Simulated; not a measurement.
# AgSb2F12, PBE: a self-consistent calculation at fixed positions

Program: an electronic-structure code (development build), plane waves with its own PAW datasets. The cell is strained, with displaced atoms. It was generated, and needn't be a real material. It carries a charge of +2 e.

## Input

Lengths are in Å, energies in eV and positions fractional. Keys for the starting density, mixing and convergence are left out.

```yaml
crystal:
  lattice:
    - [5.326499, 0.018583, 0.029277]
    - [2.347857, 5.096311, 0.063836]
    - [0.208761, 2.448864, 8.809659]
  atoms:
    - { symbol: Ag, position: [0.499837, 0.505952, 0.486519] }
    - { symbol: Sb, position: [0.738362, 0.020014, 0.231176] }
    - { symbol: Sb, position: [0.263622, 0.991311, 0.75408] }
    - { symbol: F, position: [0.332941, 0.237386, 0.227356] }
    - { symbol: F, position: [0.655398, 0.774646, 0.773518] }
    - { symbol: F, position: [0.766692, 0.24095, 0.368801] }
    - { symbol: F, position: [0.232083, 0.757318, 0.632598] }
    - { symbol: F, position: [0.683126, 0.778021, 0.139403] }
    - { symbol: F, position: [0.297794, 0.24386, 0.873628] }
    - { symbol: F, position: [0.782316, 0.244682, 0.069487] }
    - { symbol: F, position: [0.20541, 0.761666, 0.940918] }
    - { symbol: F, position: [0.707803, 0.775637, 0.425524] }
    - { symbol: F, position: [0.313781, 0.231337, 0.571165] }
    - { symbol: F, position: [0.141655, 0.792332, 0.284689] }
    - { symbol: F, position: [0.874899, 0.201447, 0.704854] }
kpoints:
  mp_grid: { grid: [4, 4, 2], shift: [0.5, 0.0, 0.5] }
magnetization:
  spin_polarized: false
scf:
  occupations: { method: fermi_dirac }
  lower_state_search: "off"
hamiltonian:
  pseudopotentials: { kind: paw }
  xc: pbe
total_charge: 2
basis:
  ecutwfc: 420
```

## Result

- Free energy: -30256.3800 eV per cell, -2017.0920 eV per atom (its zero depends on the PAW datasets)
- Energy extrapolated to zero smearing: -30256.1089 eV per cell
- Valence electrons: 131
- k-points at the start of the run: 16
- Spin: not polarised

Electrons near each atom are the smooth valence density's integral over a sphere (radii in Å: Ag 1.40, Sb 1.40, F 0.96). The spheres may overlap, only waves up to 11 Å⁻¹ are summed, and the values aren't ionic charges.

| Atom | Electrons |
|---|---|
| Ag 1 | 17.57 |
| Sb 2 | 14.03 |
| Sb 3 | 13.69 |
| F 4 | 6.56 |
| F 5 | 6.61 |
| F 6 | 6.63 |
| F 7 | 6.63 |
| F 8 | 6.61 |
| F 9 | 6.48 |
| F 10 | 6.73 |
| F 11 | 6.55 |
| F 12 | 6.64 |
| F 13 | 6.68 |
| F 14 | 6.62 |
| F 15 | 6.65 |

Long-wave Fourier components of the smooth valence density, as the integral over the cell of the density times exp(-iG·r), in electrons:

| h k l | d, Å | Re | Im |
|---|---|---|---|
| 0 0 1 | 8.783 | -16.7 | -2.40 |
| 0 1 0 | 4.889 | 16.5 | -0.33 |
| 0 1 1 | 4.886 | 13.8 | 0.85 |
| 1 0 0 | 4.809 | -19.7 | -0.48 |
| 1 1 0 | 4.538 | 15.8 | 0.61 |
| 1 0 -1 | 4.395 | -15.3 | -1.55 |
| 0 0 2 | 4.392 | -15.4 | -0.45 |
| 1 1 1 | 4.342 | 13.4 | -1.09 |
| 1 0 1 | 4.060 | 42.6 | 1.62 |
| 0 1 -1 | 3.843 | 16.3 | -1.68 |
| 0 1 2 | 3.839 | -40.6 | -4.69 |
| 1 1 -1 | 3.780 | -38.1 | 3.07 |
| 1 1 2 | 3.461 | 14.8 | 1.69 |
| 1 0 -2 | 3.406 | -15.3 | 1.51 |

This state isn't known to be the ground state.
